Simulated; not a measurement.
# Sc4Na4O11, r2SCAN: a self-consistent calculation at fixed positions

Program: an electronic-structure code (development build), plane waves with its own PAW datasets. The cell is a crystal's, with a point defect. It was generated, and needn't be a real material.

## Input

Lengths are in Å, energies in eV and positions fractional. Keys for the starting density, mixing and convergence are left out.

```yaml
crystal:
  lattice:
    - [4.083998, 4.112372, -4.048944]
    - [-4.026712, 4.069343, 4.063201]
    - [4.046838, 0.035772, 4.047556]
  atoms:
    - { symbol: Sc, position: [0.251104, 0.24898, 0.503021] }
    - { symbol: Sc, position: [0.747905, 0.75386, 0.497888] }
    - { symbol: Sc, position: [0.500374, 0.002108, 0.00041] }
    - { symbol: Sc, position: [0.000233, 0.498456, 5.9e-05] }
    - { symbol: Na, position: [0.999734, 0.003443, 0.993843] }
    - { symbol: Na, position: [0.499099, 0.50028, 0.998666] }
    - { symbol: Na, position: [0.752825, 0.250173, 0.49991] }
    - { symbol: Na, position: [0.250745, 0.753683, 0.498662] }
    - { symbol: O, position: [0.378024, 0.122992, 0.247692] }
    - { symbol: O, position: [0.874261, 0.625472, 0.252792] }
    - { symbol: O, position: [0.125918, 0.373709, 0.7453] }
    - { symbol: O, position: [0.625019, 0.872285, 0.745816] }
    - { symbol: O, position: [0.370866, 0.123599, 0.74956] }
    - { symbol: O, position: [0.11965, 0.377747, 0.249556] }
    - { symbol: O, position: [0.631285, 0.872619, 0.251822] }
    - { symbol: O, position: [0.998892, 0.003129, 0.497701] }
    - { symbol: O, position: [0.503155, 0.498885, 0.49915] }
    - { symbol: O, position: [0.754646, 0.249493, 0.001183] }
    - { symbol: O, position: [0.246169, 0.751068, 0.002006] }
kpoints:
  mp_grid: { grid: [3, 3, 3], shift: [0.0, 0.5, 0.5] }
magnetization:
  spin_polarized: false
scf:
  occupations: { method: cold, width: 0.2789 }
  lower_state_search: "off"
hamiltonian:
  pseudopotentials: { kind: paw }
  xc: r2scan
basis:
  ecutwfc: 500
```

## Result

- Free energy: -20781.0152 eV per cell, -1093.7376 eV per atom (its zero depends on the PAW datasets)
- Energy extrapolated to zero smearing: -20781.0291 eV per cell
- Valence electrons: 146
- k-points at the start of the run: 14
- Spin: not polarised

Electrons near each atom are the smooth valence density's integral over a sphere (radii in Å: Sc 1.40, Na 1.40, O 0.95). The spheres may overlap, only waves up to 11 Å⁻¹ are summed, and the values aren't ionic charges.

| Atom | Electrons |
|---|---|
| Sc 1 | 10.40 |
| Sc 2 | 10.39 |
| Sc 3 | 10.33 |
| Sc 4 | 10.26 |
| Na 5 | 8.15 |
| Na 6 | 8.15 |
| Na 7 | 8.15 |
| Na 8 | 8.15 |
| O 9 | 5.57 |
| O 10 | 5.59 |
| O 11 | 5.59 |
| O 12 | 5.59 |
| O 13 | 5.59 |
| O 14 | 5.57 |
| O 15 | 5.58 |
| O 16 | 5.58 |
| O 17 | 5.57 |
| O 18 | 5.59 |
| O 19 | 5.57 |

Long-wave Fourier components of the smooth valence density, as its integral over the cell times exp(-iG·r), in electrons:

| h k l | d, Å | Re | Im |
|---|---|---|---|
| 1 0 0 | 6.684 | -3.68 | -3.79 |
| 0 1 0 | 6.637 | 4.66 | -4.47 |
| 1 -1 0 | 5.736 | 0.16 | 6.32 |
| 0 0 1 | 5.723 | -0.41 | -5.74 |
| 1 0 1 | 4.369 | 4.89 | -4.20 |
| 0 1 1 | 4.356 | 4.10 | 3.79 |
| 1 0 -1 | 4.326 | -4.30 | 3.51 |
| 0 1 -1 | 4.313 | -4.70 | -4.51 |
| 1 1 0 | 4.090 | -17.1 | -0.72 |
| 1 -1 -1 | 4.052 | -16.9 | -1.09 |
| 1 -1 1 | 4.051 | -27.9 | 0.61 |
| 2 -1 0 | 3.474 | -5.53 | 4.88 |
| 1 -2 0 | 3.454 | 3.75 | -3.93 |
| 1 1 1 | 3.348 | 0.69 | 5.25 |

This state isn't known to be the ground state.
